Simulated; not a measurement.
# Cs2PdC2, revPBE: a self-consistent calculation at fixed positions

Program: an electronic-structure code (development build), plane waves with its own PAW datasets. The cell is strained, with displaced atoms. It was generated, and needn't be a real material.

## Input

Lengths are in Å, energies in eV and positions fractional. Keys for the starting density, mixing and convergence are left out.

```yaml
crystal:
  lattice:
    - [2.818371, 4.873049, -0.147635]
    - [-2.865952, 4.90052, 0.014858]
    - [-0.153074, -0.072215, 5.436524]
  atoms:
    - { symbol: Cs, position: [0.29475, 0.359357, 0.249977] }
    - { symbol: Cs, position: [0.680093, 0.648884, 0.734701] }
    - { symbol: Pd, position: [0.995139, 0.007754, 0.974335] }
    - { symbol: C, position: [0.995148, 0.00755, 0.378894] }
    - { symbol: C, position: [0.98423, 0.017554, 0.624232] }
kpoints:
  mp_grid: { grid: [4, 4, 4], shift: [0.5, 0.5, 0.5] }
magnetization:
  spin_polarized: false
scf:
  occupations: { method: gaussian, width: 0.185 }
  lower_state_search: "off"
hamiltonian:
  pseudopotentials: { kind: paw }
  xc: revpbe
basis:
  ecutwfc: 420
```

## Result

- Free energy: -18836.8926 eV per cell, -3767.3785 eV per atom (its zero depends on the PAW datasets)
- Energy extrapolated to zero smearing: -18836.8926 eV per cell
- Valence electrons: 44
- k-points at the start of the run: 32
- Spin: not polarised

Electrons near each atom are the smooth valence density's integral over a sphere (radii in Å: Cs 1.40, Pd 1.40, C 1.06). The spheres may overlap, only waves up to 11 Å⁻¹ are summed, and the values aren't ionic charges.

| Atom | Electrons |
|---|---|
| Cs 1 | 6.71 |
| Cs 2 | 6.71 |
| Pd 3 | 17.53 |
| C 4 | 4.00 |
| C 5 | 4.16 |

Long-wave Fourier components of the smooth valence density, as its integral over the cell times exp(-iG·r), in electrons:

| h k l | d, Å | Re | Im |
|---|---|---|---|
| 0 0 1 | 5.428 | 9.94 | 2.55 |
| 0 1 0 | 4.932 | 15.0 | -1.10 |
| 1 0 0 | 4.886 | 18.0 | 0.58 |
| 1 1 0 | 4.885 | 16.1 | -0.69 |
| 1 0 -1 | 3.750 | 17.7 | -1.80 |
| 0 1 1 | 3.717 | 2.89 | 1.72 |
| 1 1 -1 | 3.682 | 2.09 | -2.40 |
| 0 1 -1 | 3.587 | 15.5 | -2.97 |
| 1 1 1 | 3.583 | 16.2 | 2.69 |
| 1 0 1 | 3.523 | 1.49 | 1.33 |
| 1 -1 0 | 2.839 | 20.3 | 2.02 |
| 1 2 0 | 2.838 | 20.5 | -1.00 |
| 2 1 0 | 2.812 | 20.2 | 1.01 |
| 0 0 2 | 2.714 | 5.62 | 3.03 |

This state isn't known to be the ground state.
